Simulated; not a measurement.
# Cd10Sb10Ca5, r2SCAN: a self-consistent calculation at fixed positions

Program: an electronic-structure code (development build), plane waves with its own PAW datasets. The cell is a slab in vacuum. It was generated, and needn't be a real material.

## Input

Lengths are in Å, energies in eV and positions fractional. Keys for the starting density, mixing and convergence are left out.

```yaml
crystal:
  lattice:
    - [4.760268, 0.0, 0.0]
    - [2.320375, 4.16002, 0.0]
    - [0.0, 0.0, 54.42641724]
  atoms:
    - { symbol: Cd, position: [0.346016, 0.245772, 0.26926212] }
    - { symbol: Cd, position: [0.519125, 0.223989, 0.42068115] }
    - { symbol: Cd, position: [0.509165, 0.107422, 0.56034808] }
    - { symbol: Cd, position: [0.472998, 0.204824, 0.69580204] }
    - { symbol: Cd, position: [0.614531, 0.055755, 0.84382584] }
    - { symbol: Cd, position: [0.765939, 0.538382, 0.23422774] }
    - { symbol: Cd, position: [0.820956, 0.55193, 0.37612685] }
    - { symbol: Cd, position: [0.710362, 0.628926, 0.5186365] }
    - { symbol: Cd, position: [0.777235, 0.512153, 0.66518599] }
    - { symbol: Cd, position: [0.882988, 0.467834, 0.80911561] }
    - { symbol: Sb, position: [0.302027, 0.345497, 0.22147742] }
    - { symbol: Sb, position: [0.391273, 0.262836, 0.3573863] }
    - { symbol: Sb, position: [0.544539, 0.224891, 0.50013629] }
    - { symbol: Sb, position: [0.33043, 0.261827, 0.64094786] }
    - { symbol: Sb, position: [0.558401, 0.129854, 0.78295563] }
    - { symbol: Sb, position: [0.631633, 0.712065, 0.15617416] }
    - { symbol: Sb, position: [0.69656, 0.633258, 0.28953131] }
    - { symbol: Sb, position: [0.719205, 0.700224, 0.43467464] }
    - { symbol: Sb, position: [0.820903, 0.495585, 0.57302473] }
    - { symbol: Sb, position: [0.837291, 0.508505, 0.71327641] }
    - { symbol: Ca, position: [0.980177, 0.031812, 0.18462894] }
    - { symbol: Ca, position: [0.023849, 0.969902, 0.31703116] }
    - { symbol: Ca, position: [0.108031, 0.808743, 0.46751551] }
    - { symbol: Ca, position: [0.187542, 0.803592, 0.6040386] }
    - { symbol: Ca, position: [0.217948, 0.815501, 0.74735492] }
kpoints:
  mp_grid: { grid: [4, 4, 1], shift: [0.0, 0.0, 0.0] }
magnetization:
  spin_polarized: false
scf:
  occupations: { method: fermi_dirac }
  lower_state_search: "off"
hamiltonian:
  pseudopotentials: { kind: paw }
  xc: r2scan
efield:
  axis: 3
  dipole_correction: true
basis:
  ecutwfc: 500
```

## Result

- Free energy: -156786.1374 eV per cell, -6271.4455 eV per atom (its zero depends on the PAW datasets)
- Energy extrapolated to zero smearing: -156785.9870 eV per cell
- Valence electrons: 400
- k-points at the start of the run: 10
- Spin: not polarised

Electrons near each atom are the smooth valence density's integral over a sphere (radii in Å: Cd 1.40, Sb 1.40, Ca 1.40). The spheres may overlap, only waves up to 11 Å⁻¹ are summed, and the values aren't ionic charges.

| Atom | Electrons |
|---|---|
| Cd 1 | 18.78 |
| Cd 2 | 18.85 |
| Cd 3 | 18.72 |
| Cd 4 | 18.69 |
| Cd 5 | 18.56 |
| Cd 6 | 18.89 |
| Cd 7 | 18.67 |
| Cd 8 | 18.77 |
| Cd 9 | 18.79 |
| Cd 10 | 18.55 |
| Sb 11 | 13.41 |
| Sb 12 | 13.15 |
| Sb 13 | 13.28 |
| Sb 14 | 13.19 |
| Sb 15 | 13.09 |
| Sb 16 | 12.98 |
| Sb 17 | 13.25 |
| Sb 18 | 13.42 |
| Sb 19 | 13.27 |
| Sb 20 | 13.27 |
| Ca 21 | 8.37 |
| Ca 22 | 8.34 |
| Ca 23 | 8.46 |
| Ca 24 | 8.36 |
| Ca 25 | 8.30 |

Long-wave Fourier components of the smooth valence density, as its integral over the cell times exp(-iG·r), in electrons:

| h k l | d, Å | Re | Im |
|---|---|---|---|
| 0 0 1 | 54.426 | -141 | 1.58 |
| 0 0 2 | 27.213 | -84.6 | 1.69 |
| 0 0 3 | 18.142 | -25.0 | 11.6 |
| 0 0 4 | 13.607 | 24.1 | 2.10 |
| 0 0 5 | 10.885 | 24.5 | -25.3 |
| 0 0 6 | 9.071 | 16.4 | -24.8 |
| 0 0 7 | 7.775 | 17.1 | 68.8 |
| 0 0 8 | 6.803 | -27.0 | -16.9 |
| 0 0 9 | 6.047 | -8.39 | -28.8 |
| 0 0 10 | 5.443 | -9.44 | 5.73 |
| 0 0 11 | 4.948 | -2.38 | 10.9 |
| 0 0 12 | 4.535 | 12.7 | -3.90 |
| 0 0 13 | 4.187 | -11.9 | 16.8 |
| 0 1 0 | 4.160 | -51.7 | -45.2 |

This state isn't known to be the ground state.
